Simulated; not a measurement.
# Sb2Ca3, r2SCAN: a self-consistent calculation at fixed positions

Program: an electronic-structure code (development build), plane waves with its own PAW datasets. The cell is a crystal's, with a point defect. It was generated, and needn't be a real material.

## Input

Lengths are in Å, energies in eV and positions fractional. Keys for the starting density, mixing and convergence are left out.

```yaml
crystal:
  lattice:
    - [0.021353, 4.833942, 0.007544]
    - [4.808001, 0.021353, -0.052455]
    - [2.506334, 2.414466, -8.48212]
  atoms:
    - { symbol: Sb, position: [0.160602, 0.141461, 0.731279] }
    - { symbol: Ca, position: [0.65713, 0.635739, 0.685059] }
    - { symbol: Ca, position: [0.330133, 0.336767, 0.333605] }
    - { symbol: Ca, position: [0.047221, 0.515253, 0.000788] }
    - { symbol: Sb, position: [0.844448, 0.90384, 0.288577] }
kpoints:
  mp_grid: { grid: [4, 4, 2], shift: [0.0, 0.0, 0.5] }
magnetization:
  spin_polarized: false
scf:
  occupations: { method: fermi_dirac }
  lower_state_search: "off"
hamiltonian:
  pseudopotentials: { kind: paw }
  xc: r2scan
basis:
  ecutwfc: 500
```

## Result

- Free energy: -18467.5587 eV per cell, -3693.5117 eV per atom (its zero depends on the PAW datasets)
- Energy extrapolated to zero smearing: -18467.5400 eV per cell
- Valence electrons: 60
- k-points at the start of the run: 16
- Spin: not polarised

Electrons near each atom are the smooth valence density's integral over a sphere (radii in Å: Sb 1.40, Ca 1.40). The spheres may overlap, only waves up to 11 Å⁻¹ are summed, and the values aren't ionic charges.

| Atom | Electrons |
|---|---|
| Sb 1 | 13.15 |
| Ca 2 | 8.30 |
| Ca 3 | 8.29 |
| Ca 4 | 8.33 |
| Sb 5 | 13.13 |

Long-wave Fourier components of the smooth valence density, as its integral over the cell times exp(-iG·r), in electrons:

| h k l | d, Å | Re | Im |
|---|---|---|---|
| 0 0 1 | 8.458 | -4.17 | 0.74 |
| 1 0 0 | 4.652 | 12.6 | -2.66 |
| 0 1 1 | 4.651 | -1.26 | -2.10 |
| 1 0 1 | 4.644 | 16.6 | -3.40 |
| 0 1 0 | 4.598 | 1.63 | -2.57 |
| 0 0 2 | 4.229 | -22.5 | 3.57 |
| 0 1 2 | 3.698 | -12.0 | 5.40 |
| 1 0 -1 | 3.676 | -0.18 | -1.46 |
| 1 0 2 | 3.664 | 2.37 | -0.56 |
| 0 1 -1 | 3.619 | -10.1 | 3.72 |
| 1 1 1 | 3.424 | 25.6 | -1.09 |
| 1 -1 0 | 3.393 | 24.8 | 3.06 |
| 1 1 2 | 3.188 | -14.9 | 3.28 |
| 1 -1 -1 | 3.169 | -19.5 | -0.41 |

This state isn't known to be the ground state.
